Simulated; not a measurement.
# Si2Pt2Th, a composed functional: a self-consistent calculation at fixed positions

Program: an electronic-structure code (development build), plane waves with its own PAW datasets. The cell is strained, with displaced atoms. It was generated, and needn't be a real material.

## Input

Lengths are in Å, energies in eV and positions fractional. Keys for the starting density, mixing and convergence are left out.

```yaml
crystal:
  lattice:
    - [0.056052, 4.325994, -0.074812]
    - [4.251802, 0.056052, 0.066785]
    - [2.077142, 2.277036, -4.868384]
  atoms:
    - { symbol: Si, position: [0.378307, 0.364061, 0.256026] }
    - { symbol: Si, position: [0.615826, 0.603689, 0.746762] }
    - { symbol: Pt, position: [0.735437, 0.255529, 0.500593] }
    - { symbol: Pt, position: [0.273181, 0.762109, 0.499998] }
    - { symbol: Th, position: [0.005, 0.021666, 0.00022] }
kpoints:
  mp_grid: { grid: [5, 5, 4], shift: [0.5, 0.5, 0.0] }
magnetization:
  spin_polarized: false
scf:
  occupations: { method: fermi_dirac, width: 0.014 }
  lower_state_search: "off"
hamiltonian:
  pseudopotentials: { kind: paw }
  xc: { exchange: r2scan, correlation: pbe }
basis:
  ecutwfc: 500
```

## Result

- Free energy: -39595.1737 eV per cell, -7919.0347 eV per atom (its zero depends on the PAW datasets)
- Energy extrapolated to zero smearing: -39595.1732 eV per cell
- Valence electrons: 56
- k-points at the start of the run: 51
- Spin: not polarised

Electrons near each atom are the smooth valence density's integral over a sphere (radii in Å: Si 1.40, Pt 1.40, Th 1.40). The spheres may overlap, only waves up to 11 Å⁻¹ are summed, and the values aren't ionic charges.

| Atom | Electrons |
|---|---|
| Si 1 | 3.85 |
| Si 2 | 3.89 |
| Pt 3 | 17.35 |
| Pt 4 | 17.33 |
| Th 5 | 8.48 |

Long-wave Fourier components of the smooth valence density, as its integral over the cell times exp(-iG·r), in electrons:

| h k l | d, Å | Re | Im |
|---|---|---|---|
| 0 0 1 | 4.860 | -22.1 | 0.05 |
| 1 0 1 | 4.003 | 6.57 | -0.32 |
| 0 1 0 | 3.940 | 3.59 | -1.15 |
| 1 0 0 | 3.899 | -0.13 | -0.15 |
| 0 1 1 | 3.848 | 2.71 | -1.01 |
| 1 1 1 | 3.072 | -15.9 | 1.50 |
| 1 -1 0 | 2.990 | -15.9 | -0.43 |
| 1 0 2 | 2.638 | 1.63 | -0.03 |
| 0 1 -1 | 2.618 | 3.15 | -0.25 |
| 1 -1 1 | 2.602 | 21.3 | 0.79 |
| 1 1 2 | 2.599 | 21.0 | -2.10 |
| 1 1 0 | 2.594 | 21.2 | -1.97 |
| 1 0 -1 | 2.550 | 5.47 | -0.11 |
| 0 1 2 | 2.538 | 3.55 | -0.29 |

This state isn't known to be the ground state.
